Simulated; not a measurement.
# Mn2Rh4Sn2, a composed functional: a self-consistent calculation at fixed positions

Program: an electronic-structure code (development build), plane waves with its own PAW datasets. The cell is strained, with displaced atoms. It was generated, and needn't be a real material.

## Input

Lengths are in Å, energies in eV and positions fractional. Keys for the starting density, mixing and convergence are left out.

```yaml
crystal:
  lattice:
    - [-3.044227, 0.020518, 3.059257]
    - [2.999833, -0.012904, 3.014862]
    - [-0.033422, 6.100767, 0.007614]
  atoms:
    - { symbol: Mn, position: [0.980442, 0.001346, 0.977186] }
    - { symbol: Mn, position: [0.495403, 0.463828, 0.50649] }
    - { symbol: Rh, position: [0.001682, 0.469651, 0.236162] }
    - { symbol: Rh, position: [0.453073, 0.034653, 0.755856] }
    - { symbol: Rh, position: [0.008636, 0.419512, 0.757083] }
    - { symbol: Rh, position: [0.498241, 0.051998, 0.266776] }
    - { symbol: Sn, position: [0.967134, 0.989033, 0.509658] }
    - { symbol: Sn, position: [0.460968, 0.475445, 0.999597] }
kpoints:
  mp_grid: { grid: [4, 4, 3], shift: [0.0, 0.5, 0.5] }
magnetization:
  spin_polarized: false
scf:
  occupations: { method: fermi_dirac }
  lower_state_search: "off"
hamiltonian:
  pseudopotentials: { kind: paw }
  xc: { exchange: { pbe: 0.6, slater: 0.4 }, correlation: pbesol }
basis:
  ecutwfc: 420
```

## Result

- Free energy: -45009.2499 eV per cell, -5626.1562 eV per atom (its zero depends on the PAW datasets)
- Energy extrapolated to zero smearing: -45008.9781 eV per cell
- Valence electrons: 126
- k-points at the start of the run: 24
- Spin: not polarised

Electrons near each atom are the smooth valence density's integral over a sphere (radii in Å: Mn 1.40, Rh 1.40, Sn 1.40). The spheres may overlap, only waves up to 11 Å⁻¹ are summed, and the values aren't ionic charges.

| Atom | Electrons |
|---|---|
| Mn 1 | 14.95 |
| Mn 2 | 14.89 |
| Rh 3 | 16.55 |
| Rh 4 | 16.81 |
| Rh 5 | 16.86 |
| Rh 6 | 16.63 |
| Sn 7 | 12.80 |
| Sn 8 | 12.92 |

Long-wave Fourier components of the smooth valence density, as its integral over the cell times exp(-iG·r), in electrons:

| h k l | d, Å | Re | Im |
|---|---|---|---|
| 0 0 1 | 6.101 | 0.85 | 3.35 |
| 1 0 0 | 4.316 | 0.57 | -4.19 |
| 0 1 0 | 4.253 | 1.30 | -20.0 |
| 1 0 1 | 3.539 | 10.6 | -0.46 |
| 1 0 -1 | 3.507 | 3.39 | -4.72 |
| 0 1 -1 | 3.499 | -0.64 | -3.13 |
| 0 1 1 | 3.479 | 4.18 | 3.65 |
| 0 0 2 | 3.050 | -5.96 | 3.34 |
| 1 1 0 | 3.037 | -5.40 | 5.24 |
| 1 -1 0 | 3.022 | -2.35 | 0.21 |
| 1 1 1 | 2.721 | 5.22 | 1.33 |
| 1 -1 1 | 2.720 | -2.32 | 7.63 |
| 1 1 -1 | 2.716 | -6.70 | -3.71 |
| 1 -1 -1 | 2.696 | 1.36 | -0.77 |

This state isn't known to be the ground state.
